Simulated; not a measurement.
# O6Sc4Ge2, r2SCAN: a self-consistent calculation at fixed positions

Program: an electronic-structure code (development build), plane waves with its own PAW datasets. The cell is a known structure type with other elements put in, at an estimated volume. It was generated, and needn't be a real material.

## Input

Lengths are in Å, energies in eV and positions fractional. Keys for the starting density, mixing and convergence are left out.

```yaml
crystal:
  lattice:
    - [6.092826, 0.0, 0.0]
    - [3.046413, -5.322637, 0.0]
    - [0.0, 0.0, -4.817355]
  atoms:
    - { symbol: O, position: [0.421, 0.726, 0.0] }
    - { symbol: O, position: [0.579, 0.274, 0.5] }
    - { symbol: O, position: [0.853, 0.726, 0.5] }
    - { symbol: O, position: [0.147, 0.274, 0.0] }
    - { symbol: Sc, position: [0.503, 0.66, 0.445] }
    - { symbol: Sc, position: [0.497, 0.34, 0.945] }
    - { symbol: Sc, position: [0.837, 0.66, 0.945] }
    - { symbol: Sc, position: [0.163, 0.34, 0.445] }
    - { symbol: Ge, position: [0.14, 0.0, 0.875] }
    - { symbol: Ge, position: [0.86, 0.0, 0.375] }
    - { symbol: O, position: [0.14, 0.0, 0.5] }
    - { symbol: O, position: [0.86, 0.0, 0.0] }
kpoints:
  mp_grid: { grid: [4, 4, 4], shift: [0.0, 0.5, 0.5] }
magnetization:
  spin_polarized: false
scf:
  occupations: { method: fermi_dirac }
  lower_state_search: "off"
hamiltonian:
  pseudopotentials: { kind: paw }
  xc: r2scan
basis:
  ecutwfc: 500
```

## Result

- Free energy: -20583.5675 eV per cell, -1715.2973 eV per atom (its zero depends on the PAW datasets)
- Energy extrapolated to zero smearing: -20583.4505 eV per cell
- Valence electrons: 108
- k-points at the start of the run: 12
- Spin: not polarised

Electrons near each atom are the smooth valence density's integral over a sphere (radii in Å: O 0.95, Sc 1.40, Ge 1.40). The spheres may overlap, only waves up to 11 Å⁻¹ are summed, and the values aren't ionic charges.

| Atom | Electrons |
|---|---|
| O 1 | 5.77 |
| O 2 | 5.77 |
| O 3 | 5.77 |
| O 4 | 5.77 |
| Sc 5 | 9.73 |
| Sc 6 | 9.73 |
| Sc 7 | 9.73 |
| Sc 8 | 9.73 |
| Ge 9 | 14.59 |
| Ge 10 | 14.59 |
| O 11 | 5.89 |
| O 12 | 5.89 |

Long-wave Fourier components of the smooth valence density, as its integral over the cell times exp(-iG·r), in electrons:

| h k l | d, Å | Re | Im |
|---|---|---|---|
| 0 1 0 | 5.323 | 12.3 | 0.00 |
| 1 0 0 | 5.288 | 10.7 | 0.00 |
| 1 1 0 | 5.288 | 10.7 | 0.00 |
| 1 0 1 | 3.561 | 7.24 | -4.97 |
| 1 0 -1 | 3.561 | -7.24 | -4.97 |
| 1 1 1 | 3.561 | 7.24 | -4.97 |
| 1 1 -1 | 3.561 | -7.24 | -4.97 |
| 1 2 0 | 3.066 | 33.9 | 0.00 |
| 1 -1 0 | 3.066 | 33.9 | 0.00 |
| 2 1 0 | 3.046 | -34.4 | 0.00 |
| 0 2 0 | 2.661 | 0.66 | 0.00 |
| 2 0 0 | 2.644 | 3.27 | 0.00 |
| 2 2 0 | 2.644 | 3.27 | 0.00 |
| 1 2 1 | 2.587 | 16.1 | -8.10 |

This state isn't known to be the ground state.
